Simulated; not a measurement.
# K3GaF6, PBE: a self-consistent calculation at fixed positions

Program: an electronic-structure code (development build), plane waves with its own PAW datasets. The cell matches entry 2108655 of the Crystallography Open Database, at 0.995 times its volume per atom.

## Input

Lengths are in Å, energies in eV and positions fractional. Keys for the starting density, mixing and convergence are left out.

```yaml
crystal:
  lattice:
    - [0.0, 4.325016, 4.325016]
    - [4.325016, 0.0, 4.325016]
    - [4.325016, 4.325016, 0.0]
  atoms:
    - { symbol: K, position: [0.25, 0.25, 0.25] }
    - { symbol: K, position: [0.75, 0.75, 0.75] }
    - { symbol: K, position: [0.0, 0.0, 0.0] }
    - { symbol: Ga, position: [0.5, 0.5, 0.5] }
    - { symbol: F, position: [0.7098, 0.2902, 0.2902] }
    - { symbol: F, position: [0.2902, 0.7098, 0.2902] }
    - { symbol: F, position: [0.2902, 0.7098, 0.7098] }
    - { symbol: F, position: [0.7098, 0.2902, 0.7098] }
    - { symbol: F, position: [0.2902, 0.2902, 0.7098] }
    - { symbol: F, position: [0.7098, 0.7098, 0.2902] }
kpoints:
  mp_grid: { grid: [4, 4, 4], shift: [0.0, 0.0, 0.0] }
magnetization:
  spin_polarized: false
scf:
  occupations: { method: fermi_dirac }
  lower_state_search: "off"
hamiltonian:
  pseudopotentials: { kind: paw }
  xc: pbe
basis:
  ecutwfc: 420
```

## Result

- Free energy: -13257.0634 eV per cell, -1325.7063 eV per atom (its zero depends on the PAW datasets)
- Energy extrapolated to zero smearing: -13257.0634 eV per cell
- Valence electrons: 82
- k-points at the start of the run: 8
- Spin: not polarised

Electrons near each atom are the smooth valence density's integral over a sphere (radii in Å: K 1.40, Ga 1.40, F 0.96). The spheres may overlap, only waves up to 11 Å⁻¹ are summed, and the values aren't ionic charges.

| Atom | Electrons |
|---|---|
| K 1 | 7.80 |
| K 2 | 7.80 |
| K 3 | 7.92 |
| Ga 4 | 14.46 |
| F 5 | 6.76 |
| F 6 | 6.76 |
| F 7 | 6.76 |
| F 8 | 6.76 |
| F 9 | 6.76 |
| F 10 | 6.76 |

Long-wave Fourier components of the smooth valence density, as its integral over the cell times exp(-iG·r), in electrons:

| h k l | d, Å | Re | Im |
|---|---|---|---|
| 0 0 1 | 4.994 | -13.7 | 0.00 |
| 0 1 0 | 4.994 | -13.7 | 0.00 |
| 1 0 0 | 4.994 | -13.7 | 0.00 |
| 1 1 1 | 4.994 | -13.7 | 0.00 |
| 0 1 1 | 4.325 | 18.3 | 0.00 |
| 1 0 1 | 4.325 | 18.3 | 0.00 |
| 1 1 0 | 4.325 | 18.3 | 0.00 |
| 1 2 1 | 3.058 | 16.0 | 0.00 |
| 2 1 1 | 3.058 | 16.0 | 0.00 |
| 0 1 -1 | 3.058 | 16.0 | 0.00 |
| 1 0 -1 | 3.058 | 16.0 | 0.00 |
| 1 1 2 | 3.058 | 16.0 | 0.00 |
| 1 -1 0 | 3.058 | 16.0 | 0.00 |
| 0 1 2 | 2.608 | -1.99 | 0.00 |

This state isn't known to be the ground state.
